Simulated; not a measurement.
# Au2Br6Cs2, r2SCAN: a self-consistent calculation at fixed positions

Program: an electronic-structure code (development build), plane waves with its own PAW datasets. The cell matches entry 2206091 of the Crystallography Open Database, at 1.035 times its volume per atom.

## Input

Lengths are in Å, energies in eV and positions fractional. Keys for the starting density, mixing and convergence are left out.

```yaml
crystal:
  lattice:
    - [0.0, 7.849429, 0.0]
    - [7.849429, 0.0, 0.0]
    - [3.924715, 3.924715, -5.719698]
  atoms:
    - { symbol: Au, position: [0.0, 0.0, 0.0] }
    - { symbol: Au, position: [0.5, 0.5, 0.0] }
    - { symbol: Br, position: [0.222, 0.222, 0.0] }
    - { symbol: Br, position: [0.222, 0.778, 0.0] }
    - { symbol: Br, position: [0.778, 0.778, 0.0] }
    - { symbol: Br, position: [0.778, 0.222, 0.0] }
    - { symbol: Br, position: [0.7122, 0.7122, 0.5756] }
    - { symbol: Br, position: [0.2878, 0.2878, 0.4244] }
    - { symbol: Cs, position: [0.75, 0.25, 0.5] }
    - { symbol: Cs, position: [0.25, 0.75, 0.5] }
kpoints:
  mp_grid: { grid: [3, 3, 3], shift: [0.0, 0.0, 0.5] }
magnetization:
  spin_polarized: false
scf:
  occupations: { method: fermi_dirac }
  lower_state_search: "off"
hamiltonian:
  pseudopotentials: { kind: paw }
  xc: r2scan
basis:
  ecutwfc: 500
```

## Result

- Free energy: -54466.4455 eV per cell, -5446.6446 eV per atom (its zero depends on the PAW datasets)
- Energy extrapolated to zero smearing: -54466.4443 eV per cell
- Valence electrons: 98
- k-points at the start of the run: 6
- Spin: not polarised

Electrons near each atom are the smooth valence density's integral over a sphere (radii in Å: Au 1.40, Br 1.40, Cs 1.40). The spheres may overlap, only waves up to 11 Å⁻¹ are summed, and the values aren't ionic charges.

| Atom | Electrons |
|---|---|
| Au 1 | 17.91 |
| Au 2 | 17.83 |
| Br 3 | 6.10 |
| Br 4 | 6.10 |
| Br 5 | 6.10 |
| Br 6 | 6.10 |
| Br 7 | 6.14 |
| Br 8 | 6.14 |
| Cs 9 | 6.67 |
| Cs 10 | 6.67 |

Long-wave Fourier components of the smooth valence density, as its integral over the cell times exp(-iG·r), in electrons:

| h k l | d, Å | Re | Im |
|---|---|---|---|
| 0 1 0 | 6.472 | 1.25 | 0.00 |
| 0 1 1 | 6.472 | 1.25 | 0.00 |
| 1 0 0 | 6.472 | 1.25 | 0.00 |
| 1 0 1 | 6.472 | 1.25 | 0.00 |
| 0 0 1 | 5.720 | 32.3 | 0.00 |
| 1 1 1 | 5.550 | 31.6 | 0.00 |
| 1 -1 0 | 5.550 | 31.6 | 0.00 |
| 1 1 2 | 3.983 | 30.4 | 0.00 |
| 1 1 0 | 3.983 | 30.4 | 0.00 |
| 1 -1 1 | 3.983 | 30.4 | 0.00 |
| 1 -1 -1 | 3.983 | 30.4 | 0.00 |
| 0 2 1 | 3.925 | 29.8 | 0.00 |
| 2 0 1 | 3.925 | 29.8 | 0.00 |
| 0 1 2 | 3.430 | 7.08 | 0.00 |

This state isn't known to be the ground state.
